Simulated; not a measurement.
# F6Rb2KCu, PBE: a self-consistent calculation at fixed positions

Program: an electronic-structure code (development build), plane waves with its own PAW datasets. The cell is a known structure type with other elements put in, at an estimated volume. It was generated, and needn't be a real material.

## Input

Lengths are in Å, energies in eV and positions fractional. Keys for the starting density, mixing and convergence are left out.

```yaml
crystal:
  lattice:
    - [0.0, 4.397897, 4.397897]
    - [4.397897, 0.0, 4.397897]
    - [4.397897, 4.397897, 0.0]
  atoms:
    - { symbol: F, position: [0.78, 0.22, 0.22] }
    - { symbol: F, position: [0.22, 0.78, 0.22] }
    - { symbol: F, position: [0.22, 0.78, 0.78] }
    - { symbol: F, position: [0.78, 0.22, 0.78] }
    - { symbol: F, position: [0.22, 0.22, 0.78] }
    - { symbol: F, position: [0.78, 0.78, 0.22] }
    - { symbol: Rb, position: [0.25, 0.25, 0.25] }
    - { symbol: Rb, position: [0.75, 0.75, 0.75] }
    - { symbol: K, position: [0.5, 0.5, 0.5] }
    - { symbol: Cu, position: [0.0, 0.0, 0.0] }
kpoints:
  mp_grid: { grid: [4, 4, 4], shift: [0.0, 0.0, 0.0] }
magnetization:
  spin_polarized: true
  magnetic_field: -92.78
scf:
  occupations: { method: fermi_dirac }
hamiltonian:
  pseudopotentials: { kind: paw }
  xc: pbe
basis:
  ecutwfc: 420
```

## Result

- Free energy: -19554.1455 eV per cell, -1955.4146 eV per atom (its zero depends on the PAW datasets)
- Energy extrapolated to zero smearing: -19554.1441 eV per cell
- Valence electrons: 88
- k-points at the start of the run: 8
- Spin: collinear
- Total spin moment of the cell: about -2.0 μB

Electrons near each atom are the smooth valence density's integral over a sphere (radii in Å: F 0.96, Rb 1.40, K 1.40, Cu 1.40). The spheres may overlap, only waves up to 11 Å⁻¹ are summed, and the values aren't ionic charges. The spin moments are the program's own, from other spheres that don't overlap.

| Atom | Electrons | Spin moment, μB |
|---|---|---|
| F 1 | 6.68 | -0.14 |
| F 2 | 6.68 | -0.14 |
| F 3 | 6.68 | -0.14 |
| F 4 | 6.68 | -0.14 |
| F 5 | 6.68 | -0.14 |
| F 6 | 6.68 | -0.14 |
| Rb 7 | 7.44 | 0.00 |
| Rb 8 | 7.44 | 0.00 |
| K 9 | 7.98 | -0.02 |
| Cu 10 | 19.22 | -1.11 |

Long-wave Fourier components of the smooth valence density, as its integral over the cell times exp(-iG·r), in electrons:

| h k l | d, Å | Re | Im |
|---|---|---|---|
| 0 0 1 | 5.078 | 17.1 | 0.00 |
| 0 1 0 | 5.078 | 17.1 | 0.00 |
| 1 0 0 | 5.078 | 17.1 | 0.00 |
| 1 1 1 | 5.078 | 17.1 | 0.00 |
| 0 1 1 | 4.398 | 24.4 | 0.00 |
| 1 0 1 | 4.398 | 24.4 | 0.00 |
| 1 1 0 | 4.398 | 24.4 | 0.00 |
| 0 1 -1 | 3.110 | 18.7 | 0.00 |
| 1 0 -1 | 3.110 | 18.7 | 0.00 |
| 1 1 2 | 3.110 | 18.7 | 0.00 |
| 1 2 1 | 3.110 | 18.7 | 0.00 |
| 1 -1 0 | 3.110 | 18.7 | 0.00 |
| 2 1 1 | 3.110 | 18.7 | 0.00 |
| 0 1 2 | 2.652 | 7.28 | 0.00 |

This state isn't known to be the ground state.
